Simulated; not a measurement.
# PdBr2Ag2, r2SCAN with spin-orbit coupling: a self-consistent calculation at fixed positions

Program: an electronic-structure code (development build), plane waves with its own PAW datasets. The cell is a known structure type with other elements put in, at an estimated volume. It was generated, and needn't be a real material.

## Input

Lengths are in Å, energies in eV and positions fractional. Keys for the starting density, mixing and convergence are left out.

```yaml
crystal:
  lattice:
    - [0.0, 3.579056, 0.0]
    - [5.419961, 0.0, 0.0]
    - [2.70998, 1.789528, -5.88829]
  atoms:
    - { symbol: Pd, position: [0.0, 0.0, 0.0], spin: 1, spin_axis: [0.403, 0.26612, -0.87565] }
    - { symbol: Br, position: [0.3627, 0.8627, 0.2746] }
    - { symbol: Br, position: [0.6373, 0.1373, 0.7254] }
    - { symbol: Ag, position: [0.35758, 0.35758, 0.28484] }
    - { symbol: Ag, position: [0.64242, 0.64242, 0.71516] }
kpoints:
  mp_grid: { grid: [5, 4, 3], shift: [0.0, 0.0, 0.0] }
magnetization:
  noncollinear: true
  spin_orbit: true
scf:
  occupations: { method: fermi_dirac }
hamiltonian:
  pseudopotentials: { kind: paw_fr }
  xc: r2scan
basis:
  ecutwfc: 500
```

## Result

- Free energy: -27748.6702 eV per cell, -5549.7340 eV per atom (its zero depends on the PAW datasets)
- Energy extrapolated to zero smearing: -27748.6343 eV per cell
- Valence electrons: 70
- k-points at the start of the run: 31
- Spin: spinor wavefunctions, with every site's spin moment under 0.01 μB

Electrons near each atom are the smooth valence density's integral over a sphere (radii in Å: Pd 1.40, Br 1.40, Ag 1.40). The spheres may overlap, only waves up to 11 Å⁻¹ are summed, and the values aren't ionic charges.

| Atom | Electrons |
|---|---|
| Pd 1 | 17.55 |
| Br 2 | 6.32 |
| Br 3 | 6.32 |
| Ag 4 | 17.87 |
| Ag 5 | 17.87 |

Long-wave Fourier components of the smooth valence density, as its integral over the cell times exp(-iG·r), in electrons:

| h k l | d, Å | Re | Im |
|---|---|---|---|
| 0 0 1 | 5.888 | 6.92 | 0.00 |
| 0 1 0 | 4.923 | 1.51 | 0.00 |
| 0 1 1 | 4.923 | 1.51 | 0.00 |
| 1 0 0 | 3.424 | -8.90 | 0.00 |
| 1 0 1 | 3.424 | -8.90 | 0.00 |
| 0 1 -1 | 3.179 | 30.5 | 0.00 |
| 0 1 2 | 3.179 | 30.5 | 0.00 |
| 1 1 1 | 2.987 | 31.3 | 0.00 |
| 1 -1 0 | 2.987 | 31.3 | 0.00 |
| 0 0 2 | 2.944 | -16.2 | 0.00 |
| 0 2 1 | 2.710 | 38.7 | 0.00 |
| 1 1 0 | 2.664 | 6.27 | 0.00 |
| 1 -1 1 | 2.664 | 6.27 | 0.00 |
| 1 1 2 | 2.664 | 6.27 | 0.00 |

This state isn't known to be the ground state.
